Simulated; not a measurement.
# Cu2Ti4Se8S, r2SCAN: a self-consistent calculation at fixed positions

Program: an electronic-structure code (development build), plane waves with its own PAW datasets. The cell is a crystal's, with a point defect. It was generated, and needn't be a real material.

## Input

Lengths are in Å, energies in eV and positions fractional. Keys for the starting density, mixing and convergence are left out.

```yaml
crystal:
  lattice:
    - [-0.090696, 5.293611, 5.433653]
    - [5.657045, -0.242266, 5.585223]
    - [5.523736, 5.311873, -0.108958]
  atoms:
    - { symbol: Cu, position: [0.103746, 0.11313, 0.096927] }
    - { symbol: Cu, position: [0.818057, 0.871228, 0.897654] }
    - { symbol: Ti, position: [0.500858, 0.497706, 0.490794] }
    - { symbol: Ti, position: [0.009168, 0.527767, 0.515619] }
    - { symbol: Ti, position: [0.512453, 0.535954, 0.981084] }
    - { symbol: Ti, position: [0.512489, 0.98742, 0.517719] }
    - { symbol: Se, position: [0.281773, 0.269157, 0.282862] }
    - { symbol: Se, position: [0.274541, 0.732882, 0.782657] }
    - { symbol: Se, position: [0.276439, 0.268556, 0.752916] }
    - { symbol: Se, position: [0.762899, 0.280079, 0.761507] }
    - { symbol: Se, position: [0.727275, 0.237592, 0.268093] }
    - { symbol: Se, position: [0.785606, 0.709606, 0.728331] }
    - { symbol: Se, position: [0.211674, 0.708357, 0.268004] }
    - { symbol: Se, position: [0.779956, 0.737888, 0.213556] }
    - { symbol: S, position: [0.898305, 0.028768, 0.083683] }
kpoints:
  mp_grid: { grid: [3, 3, 3], shift: [0.5, 0.0, 0.0] }
magnetization:
  spin_polarized: false
scf:
  occupations: { method: fermi_dirac }
  lower_state_search: "off"
hamiltonian:
  pseudopotentials: { kind: paw }
  xc: r2scan
basis:
  ecutwfc: 500
```

## Result

- Free energy: -68016.9788 eV per cell, -4534.4653 eV per atom (its zero depends on the PAW datasets)
- Energy extrapolated to zero smearing: -68016.7567 eV per cell
- Valence electrons: 220
- k-points at the start of the run: 14
- Spin: not polarised

Electrons near each atom are the smooth valence density's integral over a sphere (radii in Å: Cu 1.40, Ti 1.40, Se 1.40, S 1.32). The spheres may overlap, only waves up to 11 Å⁻¹ are summed, and the values aren't ionic charges.

| Atom | Electrons |
|---|---|
| Cu 1 | 18.81 |
| Cu 2 | 18.72 |
| Ti 3 | 10.50 |
| Ti 4 | 11.15 |
| Ti 5 | 10.79 |
| Ti 6 | 10.57 |
| Se 7 | 15.02 |
| Se 8 | 15.08 |
| Se 9 | 15.14 |
| Se 10 | 15.03 |
| Se 11 | 15.27 |
| Se 12 | 15.39 |
| Se 13 | 15.31 |
| Se 14 | 15.34 |
| S 15 | 5.66 |

Long-wave Fourier components of the smooth valence density, as its integral over the cell times exp(-iG·r), in electrons:

| h k l | d, Å | Re | Im |
|---|---|---|---|
| 0 1 0 | 6.601 | -5.17 | 4.51 |
| 0 0 1 | 6.393 | 11.6 | 1.24 |
| 1 0 0 | 6.361 | 5.72 | 9.50 |
| 1 1 1 | 6.221 | 22.0 | -15.7 |
| 0 1 1 | 5.632 | 10.1 | -1.35 |
| 1 1 0 | 5.559 | -0.22 | 15.6 |
| 1 0 1 | 5.416 | 6.26 | 1.35 |
| 1 -1 0 | 3.985 | 32.5 | 0.91 |
| 0 1 -1 | 3.974 | 36.2 | 11.5 |
| 1 2 1 | 3.969 | -30.8 | -3.14 |
| 1 0 -1 | 3.944 | 31.6 | 14.6 |
| 1 1 2 | 3.828 | -27.8 | -3.08 |
| 2 1 1 | 3.791 | -23.8 | -20.5 |
| 0 2 1 | 3.440 | -35.4 | -3.68 |

This state isn't known to be the ground state.
